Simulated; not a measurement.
# Y, r2SCAN: a self-consistent calculation at fixed positions

Program: an electronic-structure code (development build), plane waves with its own PAW datasets. The system is an isolated atom, molecule or cluster in a periodic box.

## Input

Lengths are in Å, energies in eV and positions fractional. Keys for the starting density, mixing and convergence are left out.

```yaml
crystal:
  lattice:
    - [11.91512, 0.0, 0.0]
    - [0.0, 10.711063, 0.0]
    - [0.0, 0.0, 11.738134]
  atoms:
    - { symbol: "Y", position: [0.905956, 0.50339, 0.542481] }
kpoints:
  mp_grid: { grid: [1, 1, 1], shift: [0.0, 0.0, 0.0] }
magnetization:
  spin_polarized: false
scf:
  occupations: { method: fermi_dirac }
  lower_state_search: "off"
hamiltonian:
  pseudopotentials: { kind: paw }
  xc: r2scan
basis:
  ecutwfc: 500
```

## Result

- Free energy: -3855.0480 eV per cell, -3855.0480 eV per atom (its zero depends on the PAW datasets)
- Energy extrapolated to zero smearing: -3854.8854 eV per cell
- Valence electrons: 11
- k-points at the start of the run: 1
- Spin: not polarised

Electrons near each atom are the smooth valence density's integral over a sphere (radii in Å: Y 1.40). The spheres may overlap, only waves up to 11 Å⁻¹ are summed, and the values aren't ionic charges.

| Atom | Electrons |
|---|---|
| Y 1 | 8.66 |

Long-wave Fourier components of the smooth valence density, as its integral over the cell times exp(-iG·r), in electrons:

| h k l | d, Å | Re | Im |
|---|---|---|---|
| 1 0 0 | 11.915 | 8.50 | 5.70 |
| 0 0 1 | 11.738 | -9.85 | 2.69 |
| 0 1 0 | 10.711 | -10.1 | 0.21 |
| 1 0 1 | 8.362 | -9.06 | -3.04 |
| 1 0 -1 | 8.362 | -6.25 | -7.23 |
| 1 1 0 | 7.966 | -7.94 | -5.09 |
| 1 -1 0 | 7.966 | -7.72 | -5.42 |
| 0 1 1 | 7.912 | 9.03 | -2.68 |
| 0 1 -1 | 7.912 | 9.14 | 2.29 |
| 1 1 1 | 6.591 | 8.46 | 2.64 |
| 1 1 -1 | 6.591 | 5.94 | 6.58 |
| 1 -1 1 | 6.591 | 8.35 | 3.00 |
| 1 -1 -1 | 6.591 | 5.65 | 6.83 |
| 2 0 0 | 5.958 | 3.23 | 7.88 |

This state isn't known to be the ground state.
